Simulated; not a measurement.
# Hg2CuHf, a composed functional: a self-consistent calculation at fixed positions

Program: an electronic-structure code (development build), plane waves with its own PAW datasets. The cell is strained, with displaced atoms. It was generated, and needn't be a real material.

## Input

Lengths are in Å, energies in eV and positions fractional. Keys for the starting density, mixing and convergence are left out.

```yaml
crystal:
  lattice:
    - [-0.065577, 3.452875, 3.440657]
    - [3.425946, -0.069289, 3.444369]
    - [3.394248, 3.424889, -0.037591]
  atoms:
    - { symbol: Hg, position: [0.961711, 0.005416, 0.054942] }
    - { symbol: Hg, position: [0.77907, 0.70036, 0.729219] }
    - { symbol: Cu, position: [0.486849, 0.486378, 0.550925] }
    - { symbol: Hf, position: [0.276534, 0.245349, 0.287877] }
kpoints:
  mp_grid: { grid: [5, 5, 5], shift: [0.5, 0.0, 0.5] }
magnetization:
  spin_polarized: false
scf:
  occupations: { method: fermi_dirac }
  lower_state_search: "off"
hamiltonian:
  pseudopotentials: { kind: paw }
  xc: { exchange: pbe, correlation: pbe }
basis:
  ecutwfc: 420
```

## Result

- Free energy: -49972.4188 eV per cell, -12493.1047 eV per atom (its zero depends on the PAW datasets)
- Energy extrapolated to zero smearing: -49972.3880 eV per cell
- Valence electrons: 85
- k-points at the start of the run: 63
- Spin: not polarised

Electrons near each atom are the smooth valence density's integral over a sphere (radii in Å: Hg 1.40, Cu 1.40, Hf 1.40). The spheres may overlap, only waves up to 11 Å⁻¹ are summed, and the values aren't ionic charges.

| Atom | Electrons |
|---|---|
| Hg 1 | 18.73 |
| Hg 2 | 18.63 |
| Cu 3 | 18.36 |
| Hf 4 | 23.73 |

Long-wave Fourier components of the smooth valence density, as its integral over the cell times exp(-iG·r), in electrons:

| h k l | d, Å | Re | Im |
|---|---|---|---|
| 0 1 0 | 4.034 | -5.08 | -7.70 |
| 1 0 0 | 4.029 | -2.08 | -2.77 |
| 0 0 1 | 3.985 | -7.87 | -4.62 |
| 1 1 1 | 3.928 | 10.1 | 4.48 |
| 1 0 1 | 3.472 | -2.32 | 3.10 |
| 1 1 0 | 3.461 | -3.58 | 6.28 |
| 0 1 1 | 3.442 | -2.99 | -10.7 |
| 1 -1 0 | 2.480 | 46.9 | -5.05 |
| 0 1 -1 | 2.466 | 46.3 | 14.1 |
| 1 0 -1 | 2.453 | 45.0 | 8.68 |
| 2 1 1 | 2.437 | 45.8 | -6.68 |
| 1 2 1 | 2.428 | 45.2 | -2.12 |
| 1 1 2 | 2.411 | 41.5 | -15.1 |
| 1 -1 1 | 2.113 | -5.32 | -0.72 |

This state isn't known to be the ground state.
